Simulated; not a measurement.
# NiAg2O2, a composed functional: a self-consistent calculation at fixed positions

Program: an electronic-structure code (development build), plane waves with its own PAW datasets. The cell is strained, with displaced atoms. It was generated, and needn't be a real material.

## Input

Lengths are in Å, energies in eV and positions fractional. Keys for the starting density, mixing and convergence are left out.

```yaml
crystal:
  lattice:
    - [2.83911, 0.004776, 0.055631]
    - [-1.415419, 2.407217, 0.009598]
    - [-1.265529, 0.919355, 8.002021]
  atoms:
    - { symbol: Ni, position: [0.002974, 0.020561, 0.008317] }
    - { symbol: Ag, position: [0.237445, 0.807033, 0.610028] }
    - { symbol: Ag, position: [0.785802, 0.233034, 0.363086] }
    - { symbol: O, position: [0.301851, 0.596761, 0.112476] }
    - { symbol: O, position: [0.628388, 0.397275, 0.883645] }
kpoints:
  mp_grid: { grid: [7, 7, 3], shift: [0.5, 0.0, 0.0] }
magnetization:
  spin_polarized: false
scf:
  occupations: { method: methfessel_paxton, width: 0.0271 }
  lower_state_search: "off"
hamiltonian:
  pseudopotentials: { kind: paw }
  xc: { exchange: { rpbe: 0.86, rpw86: 0.14 }, correlation: pbe }
basis:
  ecutwfc: 420
```

## Result

- Free energy: -22190.6041 eV per cell, -4438.1208 eV per atom (its zero depends on the PAW datasets)
- Energy extrapolated to zero smearing: -22190.6040 eV per cell
- Valence electrons: 68
- k-points at the start of the run: 74
- Spin: not polarised

Electrons near each atom are the smooth valence density's integral over a sphere (radii in Å: Ni 1.38, Ag 1.40, O 0.95). The spheres may overlap, only waves up to 11 Å⁻¹ are summed, and the values aren't ionic charges.

| Atom | Electrons |
|---|---|
| Ni 1 | 19.44 |
| Ag 2 | 18.30 |
| Ag 3 | 18.33 |
| O 4 | 5.80 |
| O 5 | 5.66 |

Long-wave Fourier components of the smooth valence density, as the integral over the cell of the density times exp(-iG·r), in electrons:

| h k l | d, Å | Re | Im |
|---|---|---|---|
| 0 0 1 | 8.010 | 0.42 | -2.92 |
| 0 0 2 | 4.005 | 17.0 | -1.39 |
| 0 0 3 | 2.670 | 23.2 | 1.79 |
| 1 0 0 | 2.447 | 11.4 | -1.32 |
| 1 -1 -1 | 2.425 | 15.0 | 0.68 |
| 1 -1 0 | 2.402 | -7.97 | 0.20 |
| 0 1 0 | 2.390 | 10.6 | -2.24 |
| 1 0 -1 | 2.376 | -3.16 | 3.24 |
| 0 1 1 | 2.376 | -7.34 | -1.44 |
| 1 0 1 | 2.306 | 16.6 | -2.27 |
| 1 -1 -2 | 2.248 | 11.2 | 0.43 |
| 0 1 -1 | 2.213 | 14.0 | -2.97 |
| 1 -1 1 | 2.193 | 32.4 | 3.91 |
| 0 1 2 | 2.180 | 32.4 | -1.63 |

This state isn't known to be the ground state. Spin polarisation was switched off, and a magnetic state may lie much lower.
